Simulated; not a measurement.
# FeO3H3, r2SCAN: a self-consistent calculation at fixed positions

Program: an electronic-structure code (development build), plane waves with its own PAW datasets. The system is an isolated atom, molecule or cluster in a periodic box.

## Input

Lengths are in Å, energies in eV and positions fractional. Keys for the starting density, mixing and convergence are left out.

```yaml
crystal:
  lattice:
    - [10.883467, 0.0, 0.0]
    - [0.0, 11.443329, 0.0]
    - [0.0, 0.0, 11.648984]
  atoms:
    - { symbol: Fe, position: [0.610683666, 0.562603696, 0.439078801] }
    - { symbol: O, position: [0.614130808, 0.633009344, 0.593194863] }
    - { symbol: H, position: [0.542087039, 0.615434935, 0.639488329] }
    - { symbol: O, position: [0.46108063, 0.615026086, 0.360511671] }
    - { symbol: H, position: [0.385869192, 0.597667984, 0.402702274] }
    - { symbol: O, position: [0.596504254, 0.395078433, 0.455643973] }
    - { symbol: H, position: [0.526174728, 0.366990656, 0.500588125] }
kpoints:
  mp_grid: { grid: [1, 1, 1], shift: [0.0, 0.0, 0.0] }
magnetization:
  spin_polarized: false
scf:
  occupations: { method: fermi_dirac }
  lower_state_search: "off"
hamiltonian:
  pseudopotentials: { kind: paw }
  xc: r2scan
total_charge: -1
basis:
  ecutwfc: 500
```

## Result

- Free energy: -6237.1542 eV per cell, -891.0220 eV per atom (its zero depends on the PAW datasets)
- Energy extrapolated to zero smearing: -6237.1528 eV per cell
- Valence electrons: 38
- k-points at the start of the run: 1
- Spin: not polarised

Electrons near each atom are the smooth valence density's integral over a sphere (radii in Å: Fe 1.40, O 0.95, H 0.66). The spheres may overlap, only waves up to 11 Å⁻¹ are summed, and the values aren't ionic charges.

| Atom | Electrons |
|---|---|
| Fe 1 | 15.62 |
| O 2 | 5.78 |
| H 3 | 1.05 |
| O 4 | 5.78 |
| H 5 | 1.04 |
| O 6 | 5.78 |
| H 7 | 1.03 |

Long-wave Fourier components of the smooth valence density, as its integral over the cell times exp(-iG·r), in electrons:

| h k l | d, Å | Re | Im |
|---|---|---|---|
| 0 0 1 | 11.649 | -31.7 | -8.76 |
| 0 1 0 | 11.443 | -30.0 | 11.3 |
| 1 0 0 | 10.883 | -30.1 | 16.0 |
| 0 1 1 | 8.163 | 26.8 | -0.51 |
| 0 1 -1 | 8.163 | 23.7 | -15.9 |
| 1 0 1 | 7.953 | 25.5 | -7.06 |
| 1 0 -1 | 7.953 | 24.3 | -22.1 |
| 1 1 0 | 7.886 | 20.4 | -22.0 |
| 1 -1 0 | 7.886 | 26.9 | -4.07 |
| 1 1 1 | 6.530 | -19.9 | 9.90 |
| 1 1 -1 | 6.530 | -14.0 | 26.7 |
| 1 -1 1 | 6.530 | -22.2 | 1.04 |
| 1 -1 -1 | 6.530 | -23.1 | 10.1 |
| 0 0 2 | 5.824 | 17.2 | 13.3 |

This state isn't known to be the ground state.
